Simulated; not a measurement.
# Si2Br6Cs2, Hartree-Fock: a self-consistent calculation at fixed positions

Program: an electronic-structure code (development build), plane waves with its own PAW datasets. The cell is a known structure type with other elements put in, at an estimated volume. It was generated, and needn't be a real material.

## Input

Lengths are in Å, energies in eV and positions fractional. Keys for the starting density, mixing and convergence are left out.

```yaml
crystal:
  lattice:
    - [3.833131, 6.639177, 0.0]
    - [-3.833131, 6.639177, 0.0]
    - [0.0, 0.0, 6.5603]
  atoms:
    - { symbol: Si, position: [0.0, 0.0, 0.0] }
    - { symbol: Si, position: [0.0, 0.0, 0.5] }
    - { symbol: Br, position: [0.153, 0.153, 0.25] }
    - { symbol: Br, position: [0.847, 0.306, 0.75] }
    - { symbol: Br, position: [0.694, 0.153, 0.25] }
    - { symbol: Br, position: [0.847, 0.847, 0.75] }
    - { symbol: Br, position: [0.153, 0.694, 0.25] }
    - { symbol: Br, position: [0.306, 0.847, 0.75] }
    - { symbol: Cs, position: [0.3333, 0.3334, 0.75] }
    - { symbol: Cs, position: [0.6666, 0.6667, 0.25] }
kpoints:
  mp_grid: { grid: [2, 2, 2], shift: [0, 0, 0] }
magnetization:
  spin_polarized: false
scf:
  occupations: { method: methfessel_paxton, width: 0.0683 }
hamiltonian:
  pseudopotentials: { kind: paw }
  xc: hf
basis:
  ecutwfc: 420
```

## Result

The hybrid ran on the mesh above. Its free energy and density were then corrected to a 3×3×3 mesh, by adding the change that a PBE run showed between the two meshes.

- Free energy: -28930.0392 eV per cell, -2893.0039 eV per atom (its zero depends on the PAW datasets)
- Valence electrons: 68
- k-points at the start of the run: 6
- Spin: not polarised

Electrons near each atom are the smooth valence density's integral over a sphere (radii in Å: Si 1.40, Br 1.40, Cs 1.40). The spheres may overlap, only waves up to 11 Å⁻¹ are summed, and the values aren't ionic charges.

| Atom | Electrons |
|---|---|
| Si 1 | 2.91 |
| Si 2 | 2.91 |
| Br 3 | 6.22 |
| Br 4 | 6.22 |
| Br 5 | 6.22 |
| Br 6 | 6.22 |
| Br 7 | 6.22 |
| Br 8 | 6.22 |
| Cs 9 | 6.65 |
| Cs 10 | 6.65 |

Long-wave Fourier components of the smooth valence density, as its integral over the cell times exp(-iG·r), in electrons:

| h k l | d, Å | Re | Im |
|---|---|---|---|
| 0 1 0 | 6.639 | 8.37 | 0.00 |
| 1 0 0 | 6.639 | 8.37 | 0.00 |
| 1 1 0 | 6.639 | 8.37 | 0.00 |
| 0 1 1 | 4.667 | 2.40 | 0.00 |
| 0 1 -1 | 4.667 | -2.40 | 0.00 |
| 1 0 1 | 4.667 | 2.40 | 0.00 |
| 1 0 -1 | 4.667 | -2.40 | 0.00 |
| 1 1 1 | 4.667 | -2.40 | 0.00 |
| 1 1 -1 | 4.667 | 2.40 | 0.00 |
| 1 -1 0 | 3.833 | 4.18 | 0.01 |
| 1 2 0 | 3.833 | 4.18 | 0.00 |
| 2 1 0 | 3.833 | 4.18 | 0.00 |
| 0 2 0 | 3.320 | -11.1 | 0.00 |
| 2 0 0 | 3.320 | -11.1 | 0.00 |

This state isn't known to be the ground state.
